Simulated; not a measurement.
# Ge2C6N6, r2SCAN: a self-consistent calculation at fixed positions

Program: an electronic-structure code (development build), plane waves with its own PAW datasets. The cell is a known structure type with other elements put in, at an estimated volume. It was generated, and needn't be a real material.

## Input

Lengths are in Å, energies in eV and positions fractional. Keys for the starting density, mixing and convergence are left out.

```yaml
crystal:
  lattice:
    - [4.575792, 3.435578, 0.0]
    - [4.575792, -3.435578, 0.0]
    - [1.725327, 0.0, -8.713542]
  atoms:
    - { symbol: Ge, position: [0.2904, 0.2904, 0.7384] }
    - { symbol: Ge, position: [0.7096, 0.7096, 0.2616] }
    - { symbol: C, position: [0.439, 0.019, 0.638] }
    - { symbol: C, position: [0.981, 0.561, 0.362] }
    - { symbol: "N", position: [0.379, 0.987, 0.051] }
    - { symbol: "N", position: [0.013, 0.621, 0.949] }
    - { symbol: C, position: [0.99, 0.236, 0.745] }
    - { symbol: C, position: [0.764, 0.01, 0.255] }
    - { symbol: "N", position: [0.795, 0.221, 0.755] }
    - { symbol: "N", position: [0.779, 0.205, 0.245] }
    - { symbol: "N", position: [0.515, 0.861, 0.557] }
    - { symbol: "N", position: [0.139, 0.485, 0.443] }
    - { symbol: C, position: [0.348, 0.078, 0.93] }
    - { symbol: C, position: [0.922, 0.652, 0.07] }
kpoints:
  mp_grid: { grid: [4, 4, 2], shift: [0.5, 0.5, 0.0] }
magnetization:
  spin_polarized: false
scf:
  occupations: { method: fermi_dirac }
  lower_state_search: "off"
hamiltonian:
  pseudopotentials: { kind: paw }
  xc: r2scan
basis:
  ecutwfc: 500
```

## Result

- Free energy: -12411.5549 eV per cell, -886.5396 eV per atom (its zero depends on the PAW datasets)
- Energy extrapolated to zero smearing: -12411.4783 eV per cell
- Valence electrons: 82
- k-points at the start of the run: 12
- Spin: not polarised

Electrons near each atom are the smooth valence density's integral over a sphere (radii in Å: Ge 1.40, C 1.06, N 1.02). The spheres may overlap, only waves up to 11 Å⁻¹ are summed, and the values aren't ionic charges.

| Atom | Electrons |
|---|---|
| Ge 1 | 13.56 |
| Ge 2 | 13.56 |
| C 3 | 4.63 |
| C 4 | 4.63 |
| N 5 | 5.31 |
| N 6 | 5.31 |
| C 7 | 4.88 |
| C 8 | 4.88 |
| N 9 | 5.31 |
| N 10 | 5.31 |
| N 11 | 5.17 |
| N 12 | 5.17 |
| C 13 | 4.75 |
| C 14 | 4.75 |

Long-wave Fourier components of the smooth valence density, as its integral over the cell times exp(-iG·r), in electrons:

| h k l | d, Å | Re | Im |
|---|---|---|---|
| 0 0 1 | 8.713 | 0.23 | 0.00 |
| 0 1 0 | 5.456 | 0.51 | -3.73 |
| 1 0 0 | 5.456 | 0.51 | 3.73 |
| 0 1 1 | 4.891 | 30.0 | 4.21 |
| 1 0 1 | 4.891 | 30.0 | -4.21 |
| 1 1 0 | 4.489 | -33.5 | 0.00 |
| 0 1 -1 | 4.397 | -21.8 | -2.57 |
| 1 0 -1 | 4.397 | -21.8 | 2.57 |
| 0 0 2 | 4.357 | -20.8 | 0.00 |
| 1 1 1 | 4.349 | -0.92 | 0.00 |
| 1 1 -1 | 3.708 | 2.72 | 0.00 |
| 0 1 2 | 3.619 | -0.15 | 5.06 |
| 1 0 2 | 3.619 | -0.15 | -5.06 |
| 1 1 2 | 3.483 | -5.56 | 0.00 |

This state isn't known to be the ground state.
